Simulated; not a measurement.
# YSb3, r2SCAN: a self-consistent calculation at fixed positions

Program: an electronic-structure code (development build), plane waves with its own PAW datasets. The cell is a known structure type with other elements put in, then strained and with its atoms displaced. It was generated, and needn't be a real material.

## Input

Lengths are in Å, energies in eV and positions fractional. Keys for the starting density, mixing and convergence are left out.

```yaml
crystal:
  lattice:
    - [4.568892, 0.022328, 0.014884]
    - [0.022328, 4.518019, -0.037203]
    - [0.014884, -0.037203, 4.516478]
  atoms:
    - { symbol: "Y", position: [0.952661, 0.970712, 0.973187] }
    - { symbol: Sb, position: [0.949259, 0.585497, 0.524447] }
    - { symbol: Sb, position: [0.510074, 0.065755, 0.498225] }
    - { symbol: Sb, position: [0.506099, 0.504002, 0.875707] }
kpoints:
  mp_grid: { grid: [4, 4, 4], shift: [0.5, 0.5, 0.0] }
magnetization:
  spin_polarized: false
scf:
  occupations: { method: fermi_dirac }
  lower_state_search: "off"
hamiltonian:
  pseudopotentials: { kind: paw }
  xc: r2scan
basis:
  ecutwfc: 500
```

## Result

- Free energy: -23355.7931 eV per cell, -5838.9483 eV per atom (its zero depends on the PAW datasets)
- Energy extrapolated to zero smearing: -23355.7585 eV per cell
- Valence electrons: 56
- k-points at the start of the run: 32
- Spin: not polarised

Electrons near each atom are the smooth valence density's integral over a sphere (radii in Å: Y 1.40, Sb 1.40). The spheres may overlap, only waves up to 11 Å⁻¹ are summed, and the values aren't ionic charges.

| Atom | Electrons |
|---|---|
| Y 1 | 9.09 |
| Sb 2 | 13.44 |
| Sb 3 | 13.35 |
| Sb 4 | 13.44 |

Long-wave Fourier components of the smooth valence density, as its integral over the cell times exp(-iG·r), in electrons:

| h k l | d, Å | Re | Im |
|---|---|---|---|
| 1 0 0 | 4.569 | -4.85 | 7.12 |
| 0 1 0 | 4.517 | -3.44 | 3.01 |
| 0 0 1 | 4.516 | -7.33 | 11.1 |
| 1 1 0 | 3.228 | -3.19 | 8.52 |
| 1 0 1 | 3.223 | -1.85 | -5.75 |
| 0 1 -1 | 3.220 | -0.72 | 7.23 |
| 1 0 -1 | 3.201 | 0.06 | 2.63 |
| 1 -1 0 | 3.196 | -0.04 | -9.81 |
| 0 1 1 | 3.168 | -3.09 | -6.62 |
| 1 1 -1 | 2.635 | 24.4 | -8.74 |
| 1 -1 1 | 2.629 | 23.3 | 14.6 |
| 1 1 1 | 2.618 | 23.7 | 1.53 |
| 1 -1 -1 | 2.589 | 21.2 | 3.36 |
| 2 0 0 | 2.284 | 22.1 | 4.74 |

This state isn't known to be the ground state.
